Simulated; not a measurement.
# Y2Cr2O8, r2SCAN: a self-consistent calculation at fixed positions

Program: an electronic-structure code (development build), plane waves with its own PAW datasets. The cell matches entry 1008143 of the Crystallography Open Database, at 1.022 times its volume per atom.

## Input

Lengths are in Å, energies in eV and positions fractional. Keys for the starting density, mixing and convergence are left out.

```yaml
crystal:
  lattice:
    - [-3.58208786, 3.58208786, 3.14842958]
    - [3.58208786, -3.58208786, 3.14842958]
    - [3.58208786, 3.58208786, -3.14842958]
  atoms:
    - { symbol: "Y", position: [0.0, 0.0, 0.0] }
    - { symbol: "Y", position: [0.75, 0.25, 0.5] }
    - { symbol: Cr, position: [0.5, 0.5, 0.0] }
    - { symbol: Cr, position: [0.25, 0.75, 0.5] }
    - { symbol: O, position: [0.514, 0.332, 0.182] }
    - { symbol: O, position: [0.082, 0.4, 0.318] }
    - { symbol: O, position: [0.15, 0.332, 0.818] }
    - { symbol: O, position: [0.082, 0.764, 0.682] }
    - { symbol: O, position: [0.236, 0.918, 0.318] }
    - { symbol: O, position: [0.668, 0.486, 0.818] }
    - { symbol: O, position: [0.6, 0.918, 0.682] }
    - { symbol: O, position: [0.668, 0.85, 0.182] }
kpoints:
  mp_grid: { grid: [4, 4, 4], shift: [0.0, 0.0, 0.0] }
magnetization:
  spin_polarized: false
scf:
  occupations: { method: fermi_dirac, width: 0.016 }
  lower_state_search: "off"
hamiltonian:
  pseudopotentials: { kind: paw }
  xc: r2scan
basis:
  ecutwfc: 500
```

## Result

- Free energy: -19045.9644 eV per cell, -1587.1637 eV per atom (its zero depends on the PAW datasets)
- Energy extrapolated to zero smearing: -19045.9577 eV per cell
- Valence electrons: 98
- k-points at the start of the run: 13
- Spin: not polarised

Electrons near each atom are the smooth valence density's integral over a sphere (radii in Å: Y 1.40, Cr 1.40, O 0.95). The spheres may overlap, only waves up to 11 Å⁻¹ are summed, and the values aren't ionic charges.

| Atom | Electrons |
|---|---|
| Y 1 | 8.79 |
| Y 2 | 8.79 |
| Cr 3 | 16.38 |
| Cr 4 | 16.38 |
| O 5 | 5.77 |
| O 6 | 5.77 |
| O 7 | 5.77 |
| O 8 | 5.77 |
| O 9 | 5.77 |
| O 10 | 5.77 |
| O 11 | 5.77 |
| O 12 | 5.77 |

Long-wave Fourier components of the smooth valence density, as its integral over the cell times exp(-iG·r), in electrons:

| h k l | d, Å | Re | Im |
|---|---|---|---|
| 0 1 0 | 4.730 | -5.83 | 5.83 |
| 0 1 -1 | 4.730 | -5.83 | -5.83 |
| 1 0 0 | 4.730 | -5.83 | -5.83 |
| 1 0 -1 | 4.730 | -5.83 | 5.83 |
| 1 -1 1 | 3.582 | 39.3 | 0.00 |
| 1 -1 -1 | 3.582 | 39.3 | 0.00 |
| 0 1 1 | 2.856 | -11.0 | -11.0 |
| 0 1 -2 | 2.856 | -11.0 | 11.0 |
| 1 0 1 | 2.856 | -11.0 | 11.0 |
| 1 0 -2 | 2.856 | -11.0 | -11.0 |
| 2 -1 0 | 2.856 | -11.0 | 11.0 |
| 1 -2 0 | 2.856 | -11.0 | 11.0 |
| 1 -2 1 | 2.856 | -11.0 | -11.0 |
| 2 -1 -1 | 2.856 | -11.0 | -11.0 |

This state isn't known to be the ground state.
